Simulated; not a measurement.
# FeSnCu2S4, PBE +U: a self-consistent calculation at fixed positions

Program: an electronic-structure code (development build), plane waves with its own PAW datasets. The cell is strained, with displaced atoms. It was generated, and needn't be a real material.

## Input

Lengths are in Å, energies in eV and positions fractional. Keys for the starting density, mixing and convergence are left out.

```yaml
crystal:
  lattice:
    - [-0.01348, 5.428667, -0.002212]
    - [5.45241, -0.01348, -0.013623]
    - [2.732845, 2.709766, -5.293048]
  atoms:
    - { symbol: Fe, position: [0.94257, 0.975661, 0.96499], spin: 4.0 }
    - { symbol: Sn, position: [0.495659, 0.53188, 0.993384] }
    - { symbol: Cu, position: [0.217327, 0.7743, 0.531384], spin: 1.0 }
    - { symbol: Cu, position: [0.769256, 0.284123, 0.462862], spin: 1.0 }
    - { symbol: S, position: [0.409116, 0.431472, 0.712084] }
    - { symbol: S, position: [0.640548, 0.107803, 0.259198] }
    - { symbol: S, position: [0.90652, 0.915509, 0.707893] }
    - { symbol: S, position: [0.159841, 0.623661, 0.269871] }
kpoints:
  mp_grid: { grid: [4, 4, 4], shift: [0.5, 0.0, 0.5] }
magnetization:
  spin_polarized: true
scf:
  occupations: { method: methfessel_paxton, width: 0.0179 }
hamiltonian:
  pseudopotentials: { kind: paw }
  xc: pbe
  hubbard:
    sites:
      - { species: Cu, l: d, u_eff: 1.65 }
      - { species: Fe, l: d, u_eff: 3.26 }
    projectors: all-electron-ortho-atomic
basis:
  ecutwfc: 420
```

## Result

- Free energy: -27361.9011 eV per cell, -3420.2376 eV per atom (its zero depends on the PAW datasets)
- Energy extrapolated to zero smearing: -27361.9011 eV per cell
- Valence electrons: 92
- k-points at the start of the run: 32
- Spin: collinear
- Total spin moment of the cell: about 4.0 μB

Electrons near each atom are the smooth valence density's integral over a sphere (radii in Å: Fe 1.40, Sn 1.40, Cu 1.40, S 1.32). The spheres may overlap, only waves up to 11 Å⁻¹ are summed, and the values aren't ionic charges. The spin moments are the program's own, from other spheres that don't overlap.

| Atom | Electrons | Spin moment, μB |
|---|---|---|
| Fe 1 | 15.63 | 2.92 |
| Sn 2 | 12.50 | 0.01 |
| Cu 3 | 19.15 | 0.06 |
| Cu 4 | 18.76 | 0.06 |
| S 5 | 5.44 | 0.04 |
| S 6 | 5.44 | 0.04 |
| S 7 | 6.12 | 0.04 |
| S 8 | 5.55 | 0.04 |

Long-wave Fourier components of the smooth valence density, as the integral over the cell of the density times exp(-iG·r), in electrons:

| h k l | d, Å | Re | Im |
|---|---|---|---|
| 0 0 1 | 5.285 | -11.9 | 2.66 |
| 0 1 1 | 4.856 | -4.01 | 6.81 |
| 0 1 0 | 4.836 | 1.94 | 5.11 |
| 1 0 1 | 4.831 | 1.84 | 7.43 |
| 1 0 0 | 4.827 | 6.97 | 4.52 |
| 1 -1 0 | 3.857 | -8.93 | 0.01 |
| 1 1 1 | 3.837 | -12.7 | 11.7 |
| 1 -1 -1 | 3.120 | 45.4 | -4.04 |
| 1 1 2 | 3.111 | 41.9 | -5.31 |
| 1 -1 1 | 3.111 | 46.9 | 24.8 |
| 1 1 0 | 3.099 | 50.2 | 10.5 |
| 0 1 2 | 2.966 | 12.4 | 4.95 |
| 1 0 2 | 2.957 | -7.11 | 6.81 |
| 1 0 -1 | 2.954 | -7.44 | 1.26 |

This state isn't known to be the ground state.
